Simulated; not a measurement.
# FeTe4SnRb2, PBE: a self-consistent calculation at fixed positions

Program: an electronic-structure code (development build), plane waves with its own PAW datasets. The cell is a known structure type with other elements put in, then strained and with its atoms displaced. It was generated, and needn't be a real material.

## Input

Lengths are in Å, energies in eV and positions fractional. Keys for the starting density, mixing and convergence are left out.

```yaml
crystal:
  lattice:
    - [-4.43457, 4.427271, 3.579756]
    - [4.266032, -4.46837, 3.427827]
    - [4.222386, 4.256185, -3.628753]
  atoms:
    - { symbol: Fe, position: [0.9736, 0.971706, 0.006763] }
    - { symbol: Te, position: [0.368578, 0.396941, 0.279014] }
    - { symbol: Te, position: [0.60614, 0.934172, 0.005047] }
    - { symbol: Te, position: [0.10238, 0.067686, 0.652883] }
    - { symbol: Te, position: [0.922267, 0.577484, 0.009559] }
    - { symbol: Sn, position: [0.516206, 0.554716, 0.001827] }
    - { symbol: Rb, position: [0.006314, 0.496564, 0.495931] }
    - { symbol: Rb, position: [0.508462, 0.004199, 0.52387] }
kpoints:
  mp_grid: { grid: [4, 4, 3], shift: [0.5, 0.0, 0.0] }
magnetization:
  spin_polarized: false
scf:
  occupations: { method: fermi_dirac }
  lower_state_search: "off"
hamiltonian:
  pseudopotentials: { kind: paw }
  xc: pbe
basis:
  ecutwfc: 420
```

## Result

- Free energy: -44959.9330 eV per cell, -5619.9916 eV per atom (its zero depends on the PAW datasets)
- Energy extrapolated to zero smearing: -44959.7616 eV per cell
- Valence electrons: 112
- k-points at the start of the run: 24
- Spin: not polarised

Electrons near each atom are the smooth valence density's integral over a sphere (radii in Å: Fe 1.40, Te 1.40, Sn 1.40, Rb 1.40). The spheres may overlap, only waves up to 11 Å⁻¹ are summed, and the values aren't ionic charges.

| Atom | Electrons |
|---|---|
| Fe 1 | 15.52 |
| Te 2 | 14.21 |
| Te 3 | 14.36 |
| Te 4 | 14.10 |
| Te 5 | 14.16 |
| Sn 6 | 12.48 |
| Rb 7 | 7.49 |
| Rb 8 | 7.50 |

Long-wave Fourier components of the smooth valence density, as its integral over the cell times exp(-iG·r), in electrons:

| h k l | d, Å | Re | Im |
|---|---|---|---|
| 1 -1 0 | 6.218 | 24.8 | 3.49 |
| 0 0 1 | 5.916 | 29.3 | -3.35 |
| 1 0 -1 | 5.529 | 1.80 | 8.74 |
| 0 1 -1 | 5.484 | 1.36 | 1.40 |
| 1 0 0 | 5.413 | 5.70 | 0.28 |
| 0 1 0 | 5.274 | 5.26 | 4.05 |
| 1 -1 1 | 4.337 | 17.8 | 0.69 |
| 1 -1 -1 | 4.237 | 9.66 | 6.33 |
| 1 1 -1 | 3.501 | -12.6 | 2.90 |
| 2 -1 -1 | 3.453 | 0.38 | -25.9 |
| 2 -1 0 | 3.450 | 1.37 | -36.9 |
| 1 -2 1 | 3.420 | 4.36 | 28.1 |
| 0 1 -2 | 3.377 | 8.93 | 35.0 |
| 1 0 -2 | 3.363 | 9.75 | 33.4 |

This state isn't known to be the ground state.
